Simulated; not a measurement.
# YNb6Sn6, a composed functional: a self-consistent calculation at fixed positions

Program: an electronic-structure code (development build), plane waves with its own PAW datasets. The cell is a slab in vacuum. It was generated, and needn't be a real material.

## Input

Lengths are in Å, energies in eV and positions fractional. Keys for the starting density, mixing and convergence are left out.

```yaml
crystal:
  lattice:
    - [9.582211, 0.0, 0.0]
    - [-0.008453, 5.798053, 0.0]
    - [0.0, 0.0, 17.335291]
  atoms:
    - { symbol: "Y", position: [0.489215, 0.400733, 0.226326] }
    - { symbol: Nb, position: [0.274638, 0.625655, 0.09659] }
    - { symbol: Nb, position: [0.24688, 0.913562, 0.23572] }
    - { symbol: Nb, position: [0.249023, 0.191467, 0.092826] }
    - { symbol: Nb, position: [0.781118, 0.17321, 0.096682] }
    - { symbol: Nb, position: [0.774897, 0.920768, 0.24868] }
    - { symbol: Nb, position: [0.763892, 0.681533, 0.103945] }
    - { symbol: Sn, position: [0.158906, 0.41594, 0.237959] }
    - { symbol: Sn, position: [0.82264, 0.416499, 0.246127] }
    - { symbol: Sn, position: [0.034796, 0.899838, 0.147772] }
    - { symbol: Sn, position: [0.019768, 0.466113, 0.033255] }
    - { symbol: Sn, position: [0.520194, 0.945137, 0.141509] }
    - { symbol: Sn, position: [0.500798, 0.399647, 0.033613] }
kpoints:
  mp_grid: { grid: [2, 3, 1], shift: [0.0, 0.5, 0.0] }
magnetization:
  spin_polarized: false
scf:
  occupations: { method: fermi_dirac }
  lower_state_search: "off"
hamiltonian:
  pseudopotentials: { kind: paw }
  xc: { exchange: rpbe, correlation: lyp }
basis:
  ecutwfc: 420
```

## Result

- Free energy: -67365.7887 eV per cell, -5181.9837 eV per atom (its zero depends on the PAW datasets)
- Energy extrapolated to zero smearing: -67365.5501 eV per cell
- Valence electrons: 173
- k-points at the start of the run: 4
- Spin: not polarised

Electrons near each atom are the smooth valence density's integral over a sphere (radii in Å: Y 1.40, Nb 1.40, Sn 1.40). The spheres may overlap, only waves up to 11 Å⁻¹ are summed, and the values aren't ionic charges.

| Atom | Electrons |
|---|---|
| Y 1 | 8.81 |
| Nb 2 | 11.48 |
| Nb 3 | 11.29 |
| Nb 4 | 11.43 |
| Nb 5 | 11.21 |
| Nb 6 | 11.15 |
| Nb 7 | 11.27 |
| Sn 8 | 12.29 |
| Sn 9 | 12.33 |
| Sn 10 | 12.51 |
| Sn 11 | 12.30 |
| Sn 12 | 12.40 |
| Sn 13 | 12.30 |

Long-wave Fourier components of the smooth valence density, as its integral over the cell times exp(-iG·r), in electrons:

| h k l | d, Å | Re | Im |
|---|---|---|---|
| 0 0 1 | 17.335 | 89.5 | -120 |
| 1 0 0 | 9.582 | 6.40 | -2.94 |
| 0 0 2 | 8.668 | -25.4 | -88.3 |
| 1 0 1 | 8.386 | -0.82 | -10.5 |
| 1 0 -1 | 8.386 | 0.53 | 1.87 |
| 1 0 2 | 6.428 | -10.0 | -2.16 |
| 1 0 -2 | 6.428 | -1.55 | -3.16 |
| 0 1 0 | 5.798 | -12.8 | -7.11 |
| 0 0 3 | 5.778 | -24.8 | -12.4 |
| 0 1 1 | 5.499 | -11.6 | -6.21 |
| 0 1 -1 | 5.499 | -11.0 | -4.56 |
| 1 -1 0 | 4.964 | -1.83 | -0.29 |
| 1 1 0 | 4.957 | -5.04 | 9.26 |
| 1 0 3 | 4.948 | -1.41 | 7.51 |

This state isn't known to be the ground state.
